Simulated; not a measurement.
# NiTiSbBi2IO4Lu, a composed functional: a self-consistent calculation at fixed positions

Program: an electronic-structure code (development build), plane waves with its own PAW datasets. The cell is a stack of two films. It was generated, and needn't be a real material.

## Input

Lengths are in Å, energies in eV and positions fractional. Keys for the starting density, mixing and convergence are left out.

```yaml
crystal:
  lattice:
    - [3.980757, 0.004143, 0.025654]
    - [1.026571, -3.686659, 0.017643]
    - [0.086849, -0.040021, 13.446699]
  atoms:
    - { symbol: Ni, position: [0.919035, 0.644644, 0.126393] }
    - { symbol: Ti, position: [0.272507, 0.980782, 0.181147] }
    - { symbol: Sb, position: [0.595866, 0.297921, 0.068486] }
    - { symbol: Bi, position: [0.32256, 0.664706, 0.350843] }
    - { symbol: Bi, position: [0.340865, 0.659532, 0.709627] }
    - { symbol: I, position: [0.832756, 0.136527, 0.882023] }
    - { symbol: O, position: [0.830252, 0.616758, 0.436962] }
    - { symbol: O, position: [0.345135, 0.150894, 0.431627] }
    - { symbol: O, position: [0.825195, 0.618183, 0.634812] }
    - { symbol: O, position: [0.34818, 0.147485, 0.628296] }
    - { symbol: Lu, position: [0.847305, 0.140645, 0.536767] }
kpoints:
  mp_grid: { grid: [5, 5, 2], shift: [0.5, 0.5, 0.0] }
magnetization:
  spin_polarized: false
scf:
  occupations: { method: fermi_dirac }
  lower_state_search: "off"
hamiltonian:
  pseudopotentials: { kind: paw }
  xc:
    exchange: { pbe: { weight: 1.0, kappa: 0.85, mu: 0.1089 } }
    correlation: pbe
basis:
  ecutwfc: 420
```

## Result

- Free energy: -63259.4762 eV per cell, -5750.8615 eV per atom (its zero depends on the PAW datasets)
- Energy extrapolated to zero smearing: -63259.4039 eV per cell
- Valence electrons: 141
- k-points at the start of the run: 26
- Spin: not polarised

Electrons near each atom are the smooth valence density's integral over a sphere (radii in Å: Ni 1.38, Ti 1.40, Sb 1.40, Bi 1.40, I 1.40, O 0.95, Lu 1.40). The spheres may overlap, only waves up to 11 Å⁻¹ are summed, and the values aren't ionic charges.

| Atom | Electrons |
|---|---|
| Ni 1 | 18.05 |
| Ti 2 | 11.17 |
| Sb 3 | 13.46 |
| Bi 4 | 12.89 |
| Bi 5 | 12.86 |
| I 6 | 15.15 |
| O 7 | 5.63 |
| O 8 | 5.64 |
| O 9 | 5.69 |
| O 10 | 5.69 |
| Lu 11 | 22.99 |

Long-wave Fourier components of the smooth valence density, as its integral over the cell times exp(-iG·r), in electrons:

| h k l | d, Å | Re | Im |
|---|---|---|---|
| 0 0 1 | 13.446 | -12.1 | -6.27 |
| 0 0 2 | 6.723 | 14.8 | -27.1 |
| 0 0 3 | 4.482 | -18.6 | -10.6 |
| 1 0 0 | 3.836 | 9.86 | 15.0 |
| 1 0 1 | 3.699 | -10.9 | 5.82 |
| 0 1 0 | 3.688 | 4.56 | -5.95 |
| 1 0 -1 | 3.678 | 9.08 | 5.54 |
| 0 1 1 | 3.562 | 6.74 | 8.80 |
| 0 1 -1 | 3.551 | -19.8 | -4.60 |
| 0 0 4 | 3.361 | -29.7 | -0.40 |
| 1 0 2 | 3.347 | 16.7 | 25.5 |
| 1 0 -2 | 3.316 | 3.61 | 37.3 |
| 0 1 2 | 3.241 | 12.6 | -23.7 |
| 0 1 -2 | 3.225 | 5.77 | -33.9 |

This state isn't known to be the ground state.
